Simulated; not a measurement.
# Se4Ni6Bi4Sb, r2SCAN: a self-consistent calculation at fixed positions

Program: an electronic-structure code (development build), plane waves with its own PAW datasets. The cell is a crystal's, with a point defect. It was generated, and needn't be a real material.

## Input

Lengths are in Å, energies in eV and positions fractional. Keys for the starting density, mixing and convergence are left out.

```yaml
crystal:
  lattice:
    - [5.765711, 4.240272, -0.037381]
    - [5.740459, -4.205656, -0.072614]
    - [-0.019434, -4.24855, -6.072062]
  atoms:
    - { symbol: Se, position: [0.482209, 0.753709, 0.212452] }
    - { symbol: Se, position: [0.039285, 0.65381, 0.787245] }
    - { symbol: Se, position: [0.511981, 0.240946, 0.808556] }
    - { symbol: Se, position: [0.932755, 0.286226, 0.184548] }
    - { symbol: Ni, position: [0.999751, 0.035811, 0.520502] }
    - { symbol: Ni, position: [0.536878, 0.474438, 0.529974] }
    - { symbol: Bi, position: [0.500535, 0.247728, 0.304745] }
    - { symbol: Bi, position: [0.535867, 0.790969, 0.73515] }
    - { symbol: Ni, position: [0.228248, 0.001794, 0.214705] }
    - { symbol: Ni, position: [0.810902, 0.967641, 0.850253] }
    - { symbol: Bi, position: [0.973872, 0.293846, 0.672497] }
    - { symbol: Bi, position: [0.974322, 0.79151, 0.188351] }
    - { symbol: Ni, position: [0.774394, 0.70851, 0.50904] }
    - { symbol: Ni, position: [0.273877, 0.265474, 0.52933] }
    - { symbol: Sb, position: [0.493262, 0.502193, 0.022883] }
kpoints:
  mp_grid: { grid: [3, 3, 3], shift: [0.5, 0.5, 0.0] }
magnetization:
  spin_polarized: false
scf:
  occupations: { method: fermi_dirac }
  lower_state_search: "off"
hamiltonian:
  pseudopotentials: { kind: paw }
  xc: r2scan
basis:
  ecutwfc: 500
```

## Result

- Free energy: -113119.2207 eV per cell, -7541.2814 eV per atom (its zero depends on the PAW datasets)
- Energy extrapolated to zero smearing: -113119.0902 eV per cell
- Valence electrons: 247
- k-points at the start of the run: 14
- Spin: not polarised

Electrons near each atom are the smooth valence density's integral over a sphere (radii in Å: Se 1.40, Ni 1.38, Bi 1.40, Sb 1.40). The spheres may overlap, only waves up to 11 Å⁻¹ are summed, and the values aren't ionic charges.

| Atom | Electrons |
|---|---|
| Se 1 | 15.46 |
| Se 2 | 15.33 |
| Se 3 | 15.50 |
| Se 4 | 15.19 |
| Ni 5 | 17.62 |
| Ni 6 | 17.85 |
| Bi 7 | 13.30 |
| Bi 8 | 12.96 |
| Ni 9 | 17.80 |
| Ni 10 | 18.32 |
| Bi 11 | 12.97 |
| Bi 12 | 13.13 |
| Ni 13 | 18.06 |
| Ni 14 | 17.82 |
| Sb 15 | 13.73 |

Long-wave Fourier components of the smooth valence density, as its integral over the cell times exp(-iG·r), in electrons:

| h k l | d, Å | Re | Im |
|---|---|---|---|
| 0 0 1 | 6.054 | -28.7 | 5.07 |
| 1 0 -1 | 5.952 | 18.8 | -2.60 |
| 0 1 1 | 5.952 | 7.48 | 6.91 |
| 1 0 0 | 5.943 | -5.25 | 10.9 |
| 0 1 0 | 5.892 | 7.06 | -6.04 |
| 1 1 0 | 5.753 | 11.1 | -1.52 |
| 1 -1 -1 | 4.223 | -24.8 | 8.14 |
| 1 1 1 | 4.188 | -22.5 | -0.53 |
| 1 1 -1 | 4.153 | 51.6 | 28.0 |
| 0 1 2 | 3.487 | -28.6 | 1.04 |
| 1 -1 -2 | 3.477 | 61.0 | 9.39 |
| 1 0 -2 | 3.477 | 9.46 | 22.4 |
| 1 0 1 | 3.472 | -24.2 | 5.71 |
| 0 1 -1 | 3.451 | 5.40 | 21.8 |

This state isn't known to be the ground state.
